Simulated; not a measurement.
# K2Zn2P2, PBE: a self-consistent calculation at fixed positions

Program: an electronic-structure code (development build), plane waves with its own PAW datasets. The cell is a known structure type with other elements put in, then strained and with its atoms displaced. It was generated, and needn't be a real material.

## Input

Lengths are in Å, energies in eV and positions fractional. Keys for the starting density, mixing and convergence are left out.

```yaml
crystal:
  lattice:
    - [4.399699, -0.005799, 0.020839]
    - [-2.204872, 3.817875, -0.023979]
    - [0.048197, -0.036211, 10.072889]
  atoms:
    - { symbol: K, position: [0.991033, 0.002107, 0.004104] }
    - { symbol: K, position: [0.016048, 0.983069, 0.497879] }
    - { symbol: Zn, position: [0.319996, 0.647793, 0.742096] }
    - { symbol: Zn, position: [0.658585, 0.316206, 0.254955] }
    - { symbol: P, position: [0.348013, 0.665888, 0.255475] }
    - { symbol: P, position: [0.696229, 0.365216, 0.747181] }
kpoints:
  mp_grid: { grid: [5, 5, 2], shift: [0.5, 0.5, 0.0] }
magnetization:
  spin_polarized: false
scf:
  occupations: { method: fermi_dirac, width: 0.0366 }
  lower_state_search: "off"
hamiltonian:
  pseudopotentials: { kind: paw }
  xc: pbe
basis:
  ecutwfc: 420
```

## Result

- Free energy: -11227.2448 eV per cell, -1871.2075 eV per atom (its zero depends on the PAW datasets)
- Energy extrapolated to zero smearing: -11227.2448 eV per cell
- Valence electrons: 52
- k-points at the start of the run: 26
- Spin: not polarised

Electrons near each atom are the smooth valence density's integral over a sphere (radii in Å: K 1.40, Zn 1.40, P 1.39). The spheres may overlap, only waves up to 11 Å⁻¹ are summed, and the values aren't ionic charges.

| Atom | Electrons |
|---|---|
| K 1 | 7.82 |
| K 2 | 7.82 |
| Zn 3 | 11.14 |
| Zn 4 | 11.12 |
| P 5 | 4.33 |
| P 6 | 4.33 |

Long-wave Fourier components of the smooth valence density, as the integral over the cell of the density times exp(-iG·r), in electrons:

| h k l | d, Å | Re | Im |
|---|---|---|---|
| 0 0 1 | 10.072 | -1.18 | -0.32 |
| 0 0 2 | 5.036 | -13.9 | -0.44 |
| 1 -1 0 | 3.816 | -0.12 | -0.28 |
| 0 1 0 | 3.815 | -0.60 | -0.16 |
| 1 0 0 | 3.807 | 0.44 | -0.50 |
| 1 -1 1 | 3.582 | -10.6 | 1.70 |
| 0 1 -1 | 3.576 | 12.1 | 1.56 |
| 1 0 1 | 3.567 | 11.9 | 2.58 |
| 0 1 1 | 3.559 | -11.1 | -3.22 |
| 1 0 -1 | 3.556 | -11.0 | -0.36 |
| 1 -1 -1 | 3.554 | 11.7 | 1.08 |
| 0 0 3 | 3.357 | 2.46 | -0.60 |
| 1 -1 2 | 3.059 | 21.5 | -1.18 |
| 0 1 -2 | 3.051 | 19.8 | 1.10 |

This state isn't known to be the ground state.
